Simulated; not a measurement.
# Mn6Ge6Y, a composed functional: a self-consistent calculation at fixed positions

Program: an electronic-structure code (development build), plane waves with its own PAW datasets. The cell is a known structure type with other elements put in, then strained and with its atoms displaced. It was generated, and needn't be a real material.

## Input

Lengths are in Å, energies in eV and positions fractional. Keys for the starting density, mixing and convergence are left out.

```yaml
crystal:
  lattice:
    - [2.60848, 4.605245, -0.038645]
    - [-2.595363, 4.597671, -0.016771]
    - [-0.034474, -0.050424, 8.796385]
  atoms:
    - { symbol: Mn, position: [0.504609, 0.533058, 0.277996] }
    - { symbol: Mn, position: [0.487049, 0.988179, 0.258416] }
    - { symbol: Mn, position: [0.021603, 0.465067, 0.229925] }
    - { symbol: Mn, position: [0.076441, 0.498226, 0.755286] }
    - { symbol: Mn, position: [0.51007, 0.004184, 0.726162] }
    - { symbol: Mn, position: [0.499962, 0.497405, 0.74542] }
    - { symbol: Ge, position: [0.349979, 0.308331, 0.468133] }
    - { symbol: Ge, position: [0.654126, 0.672207, 0.499234] }
    - { symbol: "Y", position: [0.978082, 0.014361, 0.50039] }
    - { symbol: Ge, position: [0.054811, 0.960907, 0.158458] }
    - { symbol: Ge, position: [0.021335, 0.01311, 0.844191] }
    - { symbol: Ge, position: [0.348002, 0.361367, 0.03822] }
    - { symbol: Ge, position: [0.648657, 0.685151, 0.001795] }
kpoints:
  mp_grid: { grid: [4, 4, 2], shift: [0.0, 0.5, 0.0] }
magnetization:
  spin_polarized: false
scf:
  occupations: { method: gaussian, width: 0.0102 }
  lower_state_search: "off"
hamiltonian:
  pseudopotentials: { kind: paw }
  xc: { exchange: { b88: 0.37, rpw86: 0.63 }, correlation: lyp }
basis:
  ecutwfc: 420
```

## Result

- Free energy: -53288.1106 eV per cell, -4099.0854 eV per atom (its zero depends on the PAW datasets)
- Energy extrapolated to zero smearing: -53288.1093 eV per cell
- Valence electrons: 185
- k-points at the start of the run: 16
- Spin: not polarised

Electrons near each atom are the smooth valence density's integral over a sphere (radii in Å: Mn 1.40, Ge 1.40, Y 1.40). The spheres may overlap, only waves up to 11 Å⁻¹ are summed, and the values aren't ionic charges.

| Atom | Electrons |
|---|---|
| Mn 1 | 14.85 |
| Mn 2 | 14.89 |
| Mn 3 | 14.76 |
| Mn 4 | 14.53 |
| Mn 5 | 14.52 |
| Mn 6 | 14.59 |
| Ge 7 | 13.24 |
| Ge 8 | 13.20 |
| Y 9 | 8.95 |
| Ge 10 | 12.98 |
| Ge 11 | 12.86 |
| Ge 12 | 13.01 |
| Ge 13 | 12.83 |

Long-wave Fourier components of the smooth valence density, as the integral over the cell of the density times exp(-iG·r), in electrons:

| h k l | d, Å | Re | Im |
|---|---|---|---|
| 0 0 1 | 8.796 | 1.07 | -5.95 |
| 1 1 0 | 4.601 | -14.0 | -1.57 |
| 1 0 0 | 4.535 | -23.8 | -11.8 |
| 0 1 0 | 4.524 | -16.0 | 2.44 |
| 0 0 2 | 4.398 | -31.0 | -1.93 |
| 1 1 -1 | 4.097 | 13.2 | -3.68 |
| 1 1 1 | 4.058 | -1.10 | 3.25 |
| 1 0 -1 | 4.052 | 14.9 | -6.70 |
| 0 1 1 | 4.025 | 1.49 | 5.01 |
| 0 1 -1 | 4.021 | 0.53 | 1.20 |
| 1 0 1 | 4.010 | 8.56 | -2.51 |
| 1 1 -2 | 3.198 | -1.73 | -7.04 |
| 1 0 -2 | 3.178 | 0.05 | 12.8 |
| 1 1 2 | 3.161 | 4.18 | 5.45 |

This state isn't known to be the ground state. Spin polarisation was switched off, and a magnetic state may lie much lower.
